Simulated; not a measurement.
# Se4Cm2, PBE: a self-consistent calculation at fixed positions

Program: an electronic-structure code (development build), plane waves with its own PAW datasets. The cell is strained, with displaced atoms. It was generated, and needn't be a real material.

## Input

Lengths are in Å, energies in eV and positions fractional. Keys for the starting density, mixing and convergence are left out.

```yaml
crystal:
  lattice:
    - [4.244349, 0.115467, -0.04453]
    - [0.115467, 4.216693, 0.022708]
    - [-0.090984, 0.046398, 8.502031]
  atoms:
    - { symbol: Se, position: [0.983305, 0.035487, 0.956457] }
    - { symbol: Se, position: [0.417744, 0.528039, 0.966117] }
    - { symbol: Se, position: [0.476924, 0.017239, 0.669555] }
    - { symbol: Se, position: [0.993019, 0.461083, 0.404032] }
    - { symbol: Cm, position: [0.426677, 0.115782, 0.277133], spin: 7, spin_axis: [-0.0107, 0.00546, 0.99993] }
    - { symbol: Cm, position: [0.992639, 0.585368, 0.741913], spin: -7, spin_axis: [-0.0107, 0.00546, 0.99993] }
kpoints:
  mp_grid: { grid: [4, 4, 2], shift: [0.5, 0.0, 0.5] }
magnetization:
  noncollinear: true
  spin_orbit: false
scf:
  occupations: { method: fermi_dirac }
hamiltonian:
  pseudopotentials: { kind: paw }
  xc: pbe
basis:
  ecutwfc: 420
```

## Result

- Free energy: -54271.3182 eV per cell, -9045.2197 eV per atom (its zero depends on the PAW datasets)
- Energy extrapolated to zero smearing: -54271.2879 eV per cell
- Valence electrons: 100
- k-points at the start of the run: 16
- Spin: spinor wavefunctions
- Total spin moment of the cell: about (0.1, -0.1, -13.7) μB

Electrons near each atom are the smooth valence density's integral over a sphere (radii in Å: Se 1.40, Cm 1.40). The spheres may overlap, only waves up to 11 Å⁻¹ are summed, and the values aren't ionic charges. The spin moments are the program's own, under a smooth weight round each atom that overlaps its neighbours', so an atom can show some of a neighbour's spin and they needn't add up to the total.

| Atom | Electrons | Spin moment (x, y, z), μB |
|---|---|---|
| Se 1 | 15.05 | 0.00, 0.00, 0.00 |
| Se 2 | 15.03 | 0.00, 0.00, 0.00 |
| Se 3 | 15.07 | 0.00, 0.00, 0.00 |
| Se 4 | 15.16 | 0.00, 0.00, -0.02 |
| Cm 5 | 15.31 | 0.07, -0.03, -6.11 |
| Cm 6 | 15.54 | 0.06, -0.03, -6.02 |

Long-wave Fourier components of the smooth valence density, as its integral over the cell times exp(-iG·r), in electrons:

| h k l | d, Å | Re | Im |
|---|---|---|---|
| 0 0 1 | 8.500 | 5.92 | 12.3 |
| 0 0 2 | 4.250 | -3.79 | 16.2 |
| 1 0 0 | 4.239 | 3.17 | -11.4 |
| 0 1 0 | 4.212 | -1.31 | -7.05 |
| 1 0 -1 | 3.827 | 1.14 | -8.66 |
| 0 1 1 | 3.792 | -11.3 | 3.45 |
| 1 0 1 | 3.761 | -4.53 | 1.69 |
| 0 1 -1 | 3.756 | 16.5 | 3.84 |
| 1 1 0 | 3.073 | -18.5 | 6.08 |
| 1 0 -2 | 3.034 | 7.42 | -16.7 |
| 0 1 2 | 3.009 | -4.12 | -14.4 |
| 0 1 -2 | 2.974 | -13.3 | 15.3 |
| 1 0 2 | 2.969 | 10.0 | 17.9 |
| 1 -1 0 | 2.909 | -13.6 | -3.92 |

This state isn't known to be the ground state. An open f shell has many self-consistent states, and a run often ends in a higher one.
